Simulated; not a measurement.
# MoO6CoSr2, PBE: a self-consistent calculation at fixed positions

Program: an electronic-structure code (development build), plane waves with its own PAW datasets. The cell is strained, with displaced atoms. It was generated, and needn't be a real material. It carries a charge of +1 e.

## Input

Lengths are in Å, energies in eV and positions fractional. Keys for the starting density, mixing and convergence are left out.

```yaml
crystal:
  lattice:
    - [0.05454, 3.949803, 3.89663]
    - [3.972164, 0.052744, 3.898427]
    - [3.994594, 3.974029, 0.030314]
  atoms:
    - { symbol: Mo, position: [0.022106, 0.981371, 0.965921] }
    - { symbol: O, position: [0.762269, 0.255006, 0.250748] }
    - { symbol: O, position: [0.255773, 0.739691, 0.246732] }
    - { symbol: O, position: [0.238099, 0.741485, 0.768033] }
    - { symbol: O, position: [0.799953, 0.257412, 0.710399] }
    - { symbol: O, position: [0.245884, 0.279589, 0.758339] }
    - { symbol: O, position: [0.729373, 0.784493, 0.258023] }
    - { symbol: Co, position: [0.513281, 0.538837, 0.500113] }
    - { symbol: Sr, position: [0.256559, 0.216447, 0.241113] }
    - { symbol: Sr, position: [0.754244, 0.738508, 0.773942] }
kpoints:
  mp_grid: { grid: [4, 4, 4], shift: [0.0, 0.0, 0.5] }
magnetization:
  spin_polarized: false
scf:
  occupations: { method: fermi_dirac }
  lower_state_search: "off"
hamiltonian:
  pseudopotentials: { kind: paw }
  xc: pbe
total_charge: 1
basis:
  ecutwfc: 420
```

## Result

- Free energy: -20592.2359 eV per cell, -2059.2236 eV per atom (its zero depends on the PAW datasets)
- Energy extrapolated to zero smearing: -20592.1994 eV per cell
- Valence electrons: 86
- k-points at the start of the run: 32
- Spin: not polarised

Electrons near each atom are the smooth valence density's integral over a sphere (radii in Å: Mo 1.40, O 0.95, Co 1.39, Sr 1.40). The spheres may overlap, only waves up to 11 Å⁻¹ are summed, and the values aren't ionic charges.

| Atom | Electrons |
|---|---|
| Mo 1 | 13.58 |
| O 2 | 5.55 |
| O 3 | 5.61 |
| O 4 | 5.84 |
| O 5 | 5.69 |
| O 6 | 5.60 |
| O 7 | 5.73 |
| Co 8 | 17.36 |
| Sr 9 | 8.05 |
| Sr 10 | 8.01 |

Long-wave Fourier components of the smooth valence density, as the integral over the cell of the density times exp(-iG·r), in electrons:

| h k l | d, Å | Re | Im |
|---|---|---|---|
| 1 1 1 | 4.584 | -6.15 | 6.35 |
| 0 0 1 | 4.537 | -3.74 | 1.75 |
| 0 1 0 | 4.503 | -3.89 | 4.59 |
| 1 0 0 | 4.501 | -2.72 | -0.46 |
| 0 1 1 | 3.955 | 20.2 | -2.04 |
| 1 0 1 | 3.935 | 21.2 | 0.61 |
| 1 1 0 | 3.882 | 20.2 | -6.24 |
| 1 1 2 | 2.817 | 17.3 | -2.87 |
| 1 2 1 | 2.782 | 16.6 | 0.61 |
| 2 1 1 | 2.773 | 17.9 | -2.09 |
| 1 -1 0 | 2.763 | 17.9 | 2.67 |
| 1 0 -1 | 2.760 | 17.6 | -7.36 |
| 0 1 -1 | 2.754 | 18.2 | 0.93 |
| 1 2 2 | 2.400 | -1.59 | 9.34 |

This state isn't known to be the ground state. Spin polarisation was switched off, and a magnetic state may lie much lower.
